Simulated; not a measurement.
# Ga4Pr2, PBE: a self-consistent calculation at fixed positions

Program: an electronic-structure code (development build), plane waves with its own PAW datasets. The cell matches entry 1539626 of the Crystallography Open Database, at 0.978 times its volume per atom.

## Input

Lengths are in Å, energies in eV and positions fractional. Keys for the starting density, mixing and convergence are left out.

```yaml
crystal:
  lattice:
    - [4.26036123, 0.0, 4.26135386]
    - [-2.13018061, 3.68958003, 0.0]
    - [4.26036123, 0.0, -4.26135386]
  atoms:
    - { symbol: Ga, position: [0.41665, 0.6667, 0.91665] }
    - { symbol: Ga, position: [0.91665, 0.6667, 0.41665] }
    - { symbol: Ga, position: [0.0833, 0.3333, 0.5833] }
    - { symbol: Ga, position: [0.5833, 0.3333, 0.0833] }
    - { symbol: Pr, position: [0.0, 0.0, 0.0] }
    - { symbol: Pr, position: [0.5, 0.0, 0.5] }
kpoints:
  mp_grid: { grid: [3, 5, 3], shift: [0.0, 0.5, 0.0] }
magnetization:
  spin_polarized: true
scf:
  occupations: { method: fermi_dirac, width: 0.0247 }
hamiltonian:
  pseudopotentials: { kind: paw }
  xc: pbe
basis:
  ecutwfc: 420
```

## Result

- Free energy: -29004.8058 eV per cell, -4834.1343 eV per atom (its zero depends on the PAW datasets)
- Energy extrapolated to zero smearing: -29004.7840 eV per cell
- Valence electrons: 78
- k-points at the start of the run: 23 (the crystal's symmetry wasn't imposed)
- Spin: collinear
- Total spin moment of the cell: about 4.8 μB

Electrons near each atom are the smooth valence density's integral over a sphere (radii in Å: Ga 1.40, Pr 1.40). The spheres may overlap, only waves up to 11 Å⁻¹ are summed, and the values aren't ionic charges. The spin moments are the program's own, from other spheres that don't overlap.

| Atom | Electrons | Spin moment, μB |
|---|---|---|
| Ga 1 | 12.27 | -0.01 |
| Ga 2 | 12.27 | -0.01 |
| Ga 3 | 12.27 | -0.01 |
| Ga 4 | 12.27 | -0.01 |
| Pr 5 | 10.39 | 2.19 |
| Pr 6 | 10.39 | 2.19 |

Long-wave Fourier components of the smooth valence density, as its integral over the cell times exp(-iG·r), in electrons:

| h k l | d, Å | Re | Im |
|---|---|---|---|
| 1 0 -1 | 4.261 | -26.1 | 0.00 |
| 1 0 1 | 3.690 | -5.85 | -0.01 |
| 1 -1 1 | 3.690 | -5.85 | -0.01 |
| 0 1 0 | 3.690 | -5.82 | 0.00 |
| 0 0 2 | 2.789 | 27.4 | 0.01 |
| 2 0 0 | 2.789 | 27.4 | 0.01 |
| 0 1 -2 | 2.789 | 27.4 | -0.01 |
| 2 -1 0 | 2.789 | 27.4 | 0.01 |
| 1 1 -1 | 2.789 | 27.4 | 0.00 |
| 1 -1 -1 | 2.789 | 27.4 | 0.00 |
| 2 0 -2 | 2.131 | 34.8 | 0.00 |
| 2 -1 2 | 2.130 | 34.8 | 0.02 |
| 1 1 1 | 2.130 | 34.8 | 0.01 |
| 1 -2 1 | 2.130 | 34.8 | 0.01 |

This state isn't known to be the ground state. An open f shell has many self-consistent states, and a run often ends in a higher one.
